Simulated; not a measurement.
# V2Cr4O8, PBE +U: a self-consistent calculation at fixed positions

Program: an electronic-structure code (development build), plane waves with its own PAW datasets. The cell is a known structure type with other elements put in, at an estimated volume. It was generated, and needn't be a real material.

## Input

Lengths are in Å, energies in eV and positions fractional. Keys for the starting density, mixing and convergence are left out.

```yaml
crystal:
  lattice:
    - [0.0, 4.13901675, 4.13901675]
    - [4.13901675, 0.0, 4.13901675]
    - [4.13901675, 4.13901675, 0.0]
  atoms:
    - { symbol: V, position: [0.125, 0.125, 0.125], spin: -2.0 }
    - { symbol: V, position: [0.875, 0.875, 0.875], spin: -2.0 }
    - { symbol: Cr, position: [0.5, 0.5, 0.5], spin: 3.0 }
    - { symbol: Cr, position: [0.0, 0.5, 0.5], spin: 3.0 }
    - { symbol: Cr, position: [0.5, 0.5, 0.0], spin: 3.0 }
    - { symbol: Cr, position: [0.5, 0.0, 0.5], spin: 3.0 }
    - { symbol: O, position: [0.2618, 0.2618, 0.2618] }
    - { symbol: O, position: [0.2854, 0.7382, 0.7382] }
    - { symbol: O, position: [0.2618, 0.2618, 0.7146] }
    - { symbol: O, position: [0.7382, 0.2854, 0.7382] }
    - { symbol: O, position: [0.7146, 0.2618, 0.2618] }
    - { symbol: O, position: [0.7382, 0.7382, 0.7382] }
    - { symbol: O, position: [0.2618, 0.7146, 0.2618] }
    - { symbol: O, position: [0.7382, 0.7382, 0.2854] }
kpoints:
  mp_grid: { grid: [4, 4, 4], shift: [0.0, 0.0, 0.0] }
magnetization:
  spin_polarized: true
scf:
  occupations: { method: fermi_dirac }
hamiltonian:
  pseudopotentials: { kind: paw }
  xc: pbe
  hubbard:
    projectors: all-electron-ortho-atomic
    sites: [{ species: V, l: d, u_eff: 6.49 }]
total_charge: -2
basis:
  ecutwfc: 420
```

## Result

- Free energy: -23845.5436 eV per cell, -1703.2531 eV per atom (its zero depends on the PAW datasets)
- Energy extrapolated to zero smearing: -23845.4619 eV per cell
- Valence electrons: 132
- k-points at the start of the run: 36 (the crystal's symmetry wasn't imposed)
- Spin: collinear
- Total spin moment of the cell: about 4.1 μB

Electrons near each atom are the smooth valence density's integral over a sphere (radii in Å: V 1.40, Cr 1.40, O 0.95). The spheres may overlap, only waves up to 11 Å⁻¹ are summed, and the values aren't ionic charges. The spin moments are the program's own, from other spheres that don't overlap.

| Atom | Electrons | Spin moment, μB |
|---|---|---|
| V 1 | 12.81 | -2.08 |
| V 2 | 12.81 | -2.08 |
| Cr 3 | 14.51 | 1.98 |
| Cr 4 | 14.51 | 1.98 |
| Cr 5 | 14.52 | 1.96 |
| Cr 6 | 14.52 | 1.96 |
| O 7 | 5.87 | 0.03 |
| O 8 | 5.87 | 0.03 |
| O 9 | 5.87 | 0.03 |
| O 10 | 5.87 | 0.03 |
| O 11 | 5.87 | 0.03 |
| O 12 | 5.87 | 0.03 |
| O 13 | 5.87 | 0.04 |
| O 14 | 5.87 | 0.04 |

Long-wave Fourier components of the smooth valence density, as its integral over the cell times exp(-iG·r), in electrons:

| h k l | d, Å | Re | Im |
|---|---|---|---|
| 0 0 1 | 4.779 | -13.2 | 0.03 |
| 0 1 0 | 4.779 | -13.2 | -0.03 |
| 1 0 0 | 4.779 | -13.2 | 0.00 |
| 1 1 1 | 4.779 | 13.2 | 0.00 |
| 0 1 1 | 4.139 | -0.11 | 0.00 |
| 0 1 -1 | 2.927 | 17.1 | -0.12 |
| 1 0 -1 | 2.927 | 17.2 | -0.06 |
| 1 1 2 | 2.927 | -17.2 | -0.06 |
| 1 2 1 | 2.927 | -17.2 | 0.06 |
| 1 -1 0 | 2.927 | 17.2 | 0.06 |
| 2 1 1 | 2.927 | -17.3 | 0.00 |
| 0 1 2 | 2.496 | -25.8 | -0.07 |
| 0 2 1 | 2.496 | -25.8 | 0.07 |
| 1 0 2 | 2.496 | -25.7 | -0.08 |

This state isn't known to be the ground state.
